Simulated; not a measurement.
# TaC2O2, PBE: a self-consistent calculation at fixed positions

Program: an electronic-structure code (development build), plane waves with its own PAW datasets. The system is an isolated atom, molecule or cluster in a periodic box.

## Input

Lengths are in Å, energies in eV and positions fractional. Keys for the starting density, mixing and convergence are left out.

```yaml
crystal:
  lattice:
    - [15.496967, 0.0, 0.0]
    - [0.0, 15.496967, 0.0]
    - [0.0, 0.0, 15.496967]
  atoms:
    - { symbol: Ta, position: [0.5, 0.5, 0.5] }
    - { symbol: C, position: [0.5, 0.5, 0.657676801] }
    - { symbol: O, position: [0.5, 0.5, 0.731884872] }
    - { symbol: C, position: [0.5, 0.5, 0.342323199] }
    - { symbol: O, position: [0.5, 0.5, 0.268115128] }
kpoints:
  mp_grid: { grid: [1, 1, 1], shift: [0.0, 0.0, 0.0] }
magnetization:
  spin_polarized: false
scf:
  occupations: { method: fermi_dirac }
  lower_state_search: "off"
hamiltonian:
  pseudopotentials: { kind: paw }
  xc: pbe
total_charge: 1
basis:
  ecutwfc: 420
```

## Result

- Free energy: -11553.4092 eV per cell, -2310.6818 eV per atom (its zero depends on the PAW datasets)
- Energy extrapolated to zero smearing: -11553.1741 eV per cell
- Valence electrons: 32
- k-points at the start of the run: 1
- Spin: not polarised

Electrons near each atom are the smooth valence density's integral over a sphere (radii in Å: Ta 1.40, C 1.06, O 0.95). The spheres may overlap, only waves up to 11 Å⁻¹ are summed, and the values aren't ionic charges.

| Atom | Electrons |
|---|---|
| Ta 1 | 10.60 |
| C 2 | 4.68 |
| O 3 | 5.91 |
| C 4 | 4.68 |
| O 5 | 5.91 |

Long-wave Fourier components of the smooth valence density, as its integral over the cell times exp(-iG·r), in electrons:

| h k l | d, Å | Re | Im |
|---|---|---|---|
| 0 0 1 | 15.497 | -17.5 | 0.00 |
| 0 1 0 | 15.497 | -31.3 | 0.00 |
| 1 0 0 | 15.497 | -31.3 | 0.00 |
| 0 1 1 | 10.958 | 17.1 | 0.00 |
| 0 1 -1 | 10.958 | 17.1 | 0.00 |
| 1 0 1 | 10.958 | 17.1 | 0.00 |
| 1 0 -1 | 10.958 | 17.1 | 0.00 |
| 1 1 0 | 10.958 | 30.7 | 0.00 |
| 1 -1 0 | 10.958 | 30.7 | 0.00 |
| 1 1 1 | 8.947 | -16.6 | 0.00 |
| 1 1 -1 | 8.947 | -16.6 | 0.00 |
| 1 -1 1 | 8.947 | -16.6 | 0.00 |
| 1 -1 -1 | 8.947 | -16.6 | 0.00 |
| 0 0 2 | 7.748 | -2.71 | 0.00 |

This state isn't known to be the ground state.
